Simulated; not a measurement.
# Co2SbSn, PBE: a self-consistent calculation at fixed positions

Program: an electronic-structure code (development build), plane waves with its own PAW datasets. The cell is a known structure type with other elements put in, then strained and with its atoms displaced. It was generated, and needn't be a real material.

## Input

Lengths are in Å, energies in eV and positions fractional. Keys for the starting density, mixing and convergence are left out.

```yaml
crystal:
  lattice:
    - [-0.123681, 3.473347, 3.334044]
    - [3.188104, -0.000663, 3.211027]
    - [3.210001, 3.372226, -0.02256]
  atoms:
    - { symbol: Co, position: [0.27955, 0.255454, 0.265438] }
    - { symbol: Co, position: [0.827492, 0.694555, 0.732101] }
    - { symbol: Sb, position: [0.48257, 0.507695, 0.503079] }
    - { symbol: Sn, position: [0.999961, 0.996734, 0.014456] }
kpoints:
  mp_grid: { grid: [5, 5, 5], shift: [0.0, 0.5, 0.5] }
magnetization:
  spin_polarized: false
scf:
  occupations: { method: fermi_dirac }
  lower_state_search: "off"
hamiltonian:
  pseudopotentials: { kind: paw }
  xc: pbe
basis:
  ecutwfc: 420
```

## Result

- Free energy: -22759.5373 eV per cell, -5689.8843 eV per atom (its zero depends on the PAW datasets)
- Energy extrapolated to zero smearing: -22759.4414 eV per cell
- Valence electrons: 63
- k-points at the start of the run: 63
- Spin: not polarised

Electrons near each atom are the smooth valence density's integral over a sphere (radii in Å: Co 1.39, Sb 1.40, Sn 1.40). The spheres may overlap, only waves up to 11 Å⁻¹ are summed, and the values aren't ionic charges.

| Atom | Electrons |
|---|---|
| Co 1 | 16.41 |
| Co 2 | 16.44 |
| Sb 3 | 13.10 |
| Sn 4 | 12.23 |

Long-wave Fourier components of the smooth valence density, as its integral over the cell times exp(-iG·r), in electrons:

| h k l | d, Å | Re | Im |
|---|---|---|---|
| 1 0 0 | 3.969 | 3.32 | -2.58 |
| 0 0 1 | 3.815 | -3.77 | -0.70 |
| 0 1 0 | 3.775 | -6.05 | -0.14 |
| 1 1 1 | 3.773 | 3.21 | -1.80 |
| 1 0 1 | 3.421 | -6.65 | 8.78 |
| 1 1 0 | 3.280 | -7.70 | 5.50 |
| 0 1 1 | 3.257 | -6.68 | -5.40 |
| 2 1 1 | 2.403 | 32.8 | -10.2 |
| 1 -1 0 | 2.394 | 31.8 | -8.88 |
| 1 0 -1 | 2.364 | 33.3 | -5.68 |
| 0 1 -1 | 2.334 | 34.5 | 3.72 |
| 1 1 2 | 2.325 | 33.7 | -4.28 |
| 1 2 1 | 2.262 | 32.7 | -0.64 |
| 2 0 1 | 2.089 | -3.58 | 0.69 |

This state isn't known to be the ground state.
